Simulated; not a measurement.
# Re4Co4B4, PBEsol with spin-orbit coupling: a self-consistent calculation at fixed positions

Program: an electronic-structure code (development build), plane waves with its own PAW datasets. The cell is strained, with displaced atoms. It was generated, and needn't be a real material.

## Input

Lengths are in Å, energies in eV and positions fractional. Keys for the starting density, mixing and convergence are left out.

```yaml
crystal:
  lattice:
    - [5.551053, -0.038574, -0.055685]
    - [-0.021998, 3.149008, -0.008699]
    - [-0.064618, -0.017701, 6.422326]
  atoms:
    - { symbol: Re, position: [0.010952, 0.275059, 0.219208] }
    - { symbol: Re, position: [0.460443, 0.661553, 0.678845] }
    - { symbol: Re, position: [0.542806, 0.228932, 0.358963] }
    - { symbol: Re, position: [0.986824, 0.795266, 0.861528] }
    - { symbol: Co, position: [0.153826, 0.215642, 0.554322] }
    - { symbol: Co, position: [0.356202, 0.727826, 0.082675] }
    - { symbol: Co, position: [0.662915, 0.311248, 0.967614] }
    - { symbol: Co, position: [0.875565, 0.822673, 0.432949] }
    - { symbol: B, position: [0.783225, 0.296404, 0.570707] }
    - { symbol: B, position: [0.740901, 0.70844, 0.144555] }
    - { symbol: B, position: [0.304987, 0.370679, 0.884657] }
    - { symbol: B, position: [0.191617, 0.810045, 0.37244] }
kpoints:
  mp_grid: { grid: [3, 6, 3], shift: [0.0, 0.5, 0.0] }
magnetization:
  noncollinear: true
  spin_orbit: true
scf:
  occupations: { method: gaussian, width: 0.0604 }
hamiltonian:
  pseudopotentials: { kind: paw_fr }
  xc: pbesol
basis:
  ecutwfc: 420
```

## Result

- Free energy: -64032.8799 eV per cell, -5336.0733 eV per atom (its zero depends on the PAW datasets)
- Energy extrapolated to zero smearing: -64032.8751 eV per cell
- Valence electrons: 140
- k-points at the start of the run: 27
- Spin: spinor wavefunctions, with every site's spin moment under 0.01 μB

Electrons near each atom are the smooth valence density's integral over a sphere (radii in Å: Re 1.40, Co 1.39, B 1.15). The spheres may overlap, only waves up to 11 Å⁻¹ are summed, and the values aren't ionic charges.

| Atom | Electrons |
|---|---|
| Re 1 | 14.80 |
| Re 2 | 14.40 |
| Re 3 | 14.50 |
| Re 4 | 13.92 |
| Co 5 | 18.60 |
| Co 6 | 18.04 |
| Co 7 | 18.10 |
| Co 8 | 19.35 |
| B 9 | 3.79 |
| B 10 | 3.84 |
| B 11 | 4.02 |
| B 12 | 4.09 |

Long-wave Fourier components of the smooth valence density, as its integral over the cell times exp(-iG·r), in electrons:

| h k l | d, Å | Re | Im |
|---|---|---|---|
| 0 0 1 | 6.421 | -3.65 | -8.06 |
| 1 0 0 | 5.550 | 3.30 | -0.12 |
| 1 0 -1 | 4.241 | -17.4 | 6.30 |
| 1 0 1 | 4.158 | -9.64 | 0.24 |
| 0 0 2 | 3.211 | 21.5 | 2.97 |
| 0 1 0 | 3.149 | -1.96 | -1.36 |
| 0 1 -1 | 2.834 | -6.96 | 10.4 |
| 0 1 1 | 2.821 | -17.2 | 2.41 |
| 1 0 -2 | 2.804 | 24.2 | -4.99 |
| 2 0 0 | 2.775 | 11.1 | 2.03 |
| 1 -1 0 | 2.755 | 8.73 | -0.35 |
| 1 0 2 | 2.755 | -25.3 | 13.2 |
| 1 1 0 | 2.722 | 17.1 | 0.89 |
| 2 0 -1 | 2.566 | -11.5 | 2.66 |

This state isn't known to be the ground state.
